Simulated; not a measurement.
# WO3, revPBE: a self-consistent calculation at fixed positions

Program: an electronic-structure code (development build), plane waves with its own PAW datasets. The system is an isolated atom, molecule or cluster in a periodic box.

## Input

Lengths are in Å, energies in eV and positions fractional. Keys for the starting density, mixing and convergence are left out.

```yaml
crystal:
  lattice:
    - [13.621614, 0.0, 0.0]
    - [0.0, 12.671389, 0.0]
    - [0.0, 0.0, 13.225692]
  atoms:
    - { symbol: W, position: [0.490618784, 0.508164349, 0.503609282] }
    - { symbol: O, position: [0.514647127, 0.41002732, 0.392842647] }
    - { symbol: O, position: [0.618575621, 0.523654452, 0.607157353] }
    - { symbol: O, position: [0.381424379, 0.58997268, 0.526601698] }
kpoints:
  mp_grid: { grid: [1, 1, 1], shift: [0.0, 0.0, 0.0] }
magnetization:
  spin_polarized: false
scf:
  occupations: { method: fermi_dirac }
  lower_state_search: "off"
hamiltonian:
  pseudopotentials: { kind: paw }
  xc: revpbe
basis:
  ecutwfc: 420
```

## Result

- Free energy: -12093.2163 eV per cell, -3023.3041 eV per atom (its zero depends on the PAW datasets)
- Energy extrapolated to zero smearing: -12093.1158 eV per cell
- Valence electrons: 32
- k-points at the start of the run: 1
- Spin: not polarised

Electrons near each atom are the smooth valence density's integral over a sphere (radii in Å: W 1.40, O 0.95). The spheres may overlap, only waves up to 11 Å⁻¹ are summed, and the values aren't ionic charges.

| Atom | Electrons |
|---|---|
| W 1 | 12.31 |
| O 2 | 5.45 |
| O 3 | 5.28 |
| O 4 | 5.55 |

Long-wave Fourier components of the smooth valence density, as its integral over the cell times exp(-iG·r), in electrons:

| h k l | d, Å | Re | Im |
|---|---|---|---|
| 1 0 0 | 13.622 | -27.8 | -0.15 |
| 0 0 1 | 13.226 | -28.4 | 1.30 |
| 0 1 0 | 12.671 | -29.1 | 1.55 |
| 1 0 1 | 9.489 | 23.2 | 1.09 |
| 1 0 -1 | 9.489 | 26.3 | 1.12 |
| 1 1 0 | 9.278 | 27.3 | -0.79 |
| 1 -1 0 | 9.278 | 23.4 | 0.05 |
| 0 1 1 | 9.150 | 22.6 | -3.63 |
| 0 1 -1 | 9.150 | 29.0 | -0.33 |
| 1 1 1 | 7.595 | -20.1 | 0.62 |
| 1 1 -1 | 7.595 | -29.0 | 0.12 |
| 1 -1 1 | 7.595 | -21.8 | -0.86 |
| 1 -1 -1 | 7.595 | -19.4 | -2.11 |
| 2 0 0 | 6.811 | 18.0 | 0.25 |

This state isn't known to be the ground state.
